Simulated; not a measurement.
# Cs4P6As, PBE: a self-consistent calculation at fixed positions

Program: an electronic-structure code (development build), plane waves with its own PAW datasets. The cell is a crystal's, with a point defect. It was generated, and needn't be a real material.

## Input

Lengths are in Å, energies in eV and positions fractional. Keys for the starting density, mixing and convergence are left out.

```yaml
crystal:
  lattice:
    - [-5.100656, -0.119464, 4.845293]
    - [5.248897, 0.056875, 5.001921]
    - [0.206738, 7.962042, 4.873873]
  atoms:
    - { symbol: Cs, position: [0.750643, 0.219669, 0.521767] }
    - { symbol: Cs, position: [0.247271, 0.767967, 0.485455] }
    - { symbol: P, position: [0.122225, 0.135112, 0.1379] }
    - { symbol: P, position: [0.276478, 0.260594, 0.850258] }
    - { symbol: P, position: [0.846273, 0.871968, 0.865913] }
    - { symbol: P, position: [0.732271, 0.716725, 0.146133] }
    - { symbol: P, position: [0.843735, 0.859898, 0.295492] }
    - { symbol: P, position: [0.135326, 0.13813, 0.709796] }
    - { symbol: Cs, position: [0.707985, 0.310273, 0.996175] }
    - { symbol: Cs, position: [0.289261, 0.720988, 0.00585] }
    - { symbol: As, position: [0.264023, 0.291899, 0.481471] }
kpoints:
  mp_grid: { grid: [3, 3, 3], shift: [0.5, 0.0, 0.5] }
magnetization:
  spin_polarized: false
scf:
  occupations: { method: fermi_dirac, width: 0.0142 }
  lower_state_search: "off"
hamiltonian:
  pseudopotentials: { kind: paw }
  xc: pbe
total_charge: -1
basis:
  ecutwfc: 420
```

## Result

- Free energy: -32069.9266 eV per cell, -2915.4479 eV per atom (its zero depends on the PAW datasets)
- Energy extrapolated to zero smearing: -32069.9265 eV per cell
- Valence electrons: 82
- k-points at the start of the run: 14
- Spin: not polarised

Electrons near each atom are the smooth valence density's integral over a sphere (radii in Å: Cs 1.40, P 1.39, As 1.40). The spheres may overlap, only waves up to 11 Å⁻¹ are summed, and the values aren't ionic charges.

| Atom | Electrons |
|---|---|
| Cs 1 | 6.71 |
| Cs 2 | 6.71 |
| P 3 | 4.44 |
| P 4 | 4.47 |
| P 5 | 4.49 |
| P 6 | 4.48 |
| P 7 | 4.40 |
| P 8 | 5.45 |
| Cs 9 | 6.70 |
| Cs 10 | 6.70 |
| As 11 | 14.63 |

Long-wave Fourier components of the smooth valence density, as its integral over the cell times exp(-iG·r), in electrons:

| h k l | d, Å | Re | Im |
|---|---|---|---|
| 0 0 1 | 7.989 | -5.22 | -1.58 |
| 0 1 1 | 6.630 | 7.76 | 14.5 |
| 0 1 0 | 6.561 | 4.46 | -13.0 |
| 1 0 0 | 6.508 | 4.63 | -12.9 |
| 1 0 1 | 6.354 | 3.57 | 13.7 |
| 1 -1 0 | 5.171 | 12.3 | 2.14 |
| 1 1 1 | 4.922 | 7.67 | -4.66 |
| 1 -1 -1 | 4.410 | -5.00 | -1.83 |
| 0 1 2 | 4.319 | -8.22 | -11.0 |
| 1 0 -1 | 4.312 | -3.67 | 12.5 |
| 1 -1 1 | 4.275 | -4.54 | -4.83 |
| 0 1 -1 | 4.262 | -5.90 | 10.9 |
| 1 1 0 | 4.215 | 0.07 | 3.48 |
| 1 0 2 | 4.179 | -3.68 | -12.7 |

This state isn't known to be the ground state.
